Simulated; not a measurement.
# Ti2Sn2O6, a composed functional +U: a self-consistent calculation at fixed positions

Program: an electronic-structure code (development build), plane waves with its own PAW datasets. The cell is a known structure type with other elements put in, at an estimated volume. It was generated, and needn't be a real material.

## Input

Lengths are in Å, energies in eV and positions fractional. Keys for the starting density, mixing and convergence are left out.

```yaml
crystal:
  lattice:
    - [0.0, -3.07951447, 4.49281074]
    - [2.54246261, -1.73760643, -4.49281074]
    - [3.29218445, 1.73760643, 4.49281074]
  atoms:
    - { symbol: Ti, position: [0.6383, 0.3617, 0.0851] }
    - { symbol: Ti, position: [0.3617, 0.6383, 0.9149] }
    - { symbol: Sn, position: [0.8488, 0.1512, 0.4536] }
    - { symbol: Sn, position: [0.1512, 0.8488, 0.5464] }
    - { symbol: O, position: [0.04, 0.557, 0.744] }
    - { symbol: O, position: [0.443, 0.227, 0.744] }
    - { symbol: O, position: [0.773, 0.96, 0.744] }
    - { symbol: O, position: [0.96, 0.443, 0.256] }
    - { symbol: O, position: [0.557, 0.773, 0.256] }
    - { symbol: O, position: [0.227, 0.04, 0.256] }
kpoints:
  mp_grid: { grid: [4, 4, 4], shift: [0.0, 0.0, 0.5] }
magnetization:
  spin_polarized: false
scf:
  occupations: { method: fermi_dirac }
  lower_state_search: "off"
hamiltonian:
  pseudopotentials: { kind: paw }
  xc: { exchange: { slater: 0.38, b88: 0.62 }, correlation: lda }
  hubbard:
    projectors: all-electron-ortho-atomic
    sites: [{ species: Ti, l: d, u_eff: 2.72 }]
basis:
  ecutwfc: 420
```

## Result

- Free energy: -20439.3477 eV per cell, -2043.9348 eV per atom (its zero depends on the PAW datasets)
- Energy extrapolated to zero smearing: -20439.2188 eV per cell
- Valence electrons: 88
- k-points at the start of the run: 12
- Spin: not polarised

Electrons near each atom are the smooth valence density's integral over a sphere (radii in Å: Ti 1.40, Sn 1.40, O 0.95). The spheres may overlap, only waves up to 11 Å⁻¹ are summed, and the values aren't ionic charges.

| Atom | Electrons |
|---|---|
| Ti 1 | 10.77 |
| Ti 2 | 10.77 |
| Sn 3 | 12.63 |
| Sn 4 | 12.63 |
| O 5 | 5.72 |
| O 6 | 5.72 |
| O 7 | 5.72 |
| O 8 | 5.72 |
| O 9 | 5.72 |
| O 10 | 5.72 |

Eigenvalues of the Hubbard occupation matrices (for one spin):

- Ti 1 3d: 0.13 0.15 0.15 0.39 0.39
- Ti 2 3d: 0.13 0.15 0.15 0.39 0.39

Long-wave Fourier components of the smooth valence density, as its integral over the cell times exp(-iG·r), in electrons:

| h k l | d, Å | Re | Im |
|---|---|---|---|
| 0 0 1 | 4.915 | -5.63 | 0.00 |
| 0 1 0 | 4.493 | 2.24 | 0.00 |
| 1 0 0 | 4.493 | 2.24 | 0.00 |
| 1 -1 1 | 4.493 | 2.24 | 0.00 |
| 0 1 -1 | 3.973 | -13.3 | 0.00 |
| 1 0 1 | 3.973 | -13.3 | 0.00 |
| 1 -1 0 | 3.973 | -13.3 | 0.00 |
| 0 1 1 | 2.904 | -22.5 | 0.00 |
| 1 -1 2 | 2.904 | -22.5 | 0.00 |
| 1 0 -1 | 2.904 | -22.5 | 0.00 |
| 1 -2 1 | 2.724 | 16.4 | 0.00 |
| 1 1 0 | 2.724 | 16.4 | 0.00 |
| 2 -1 1 | 2.724 | 16.4 | 0.00 |
| 0 1 -2 | 2.500 | 3.91 | 0.00 |

A later search on this cell and these settings reached a lower state, so the state above isn't the ground state.
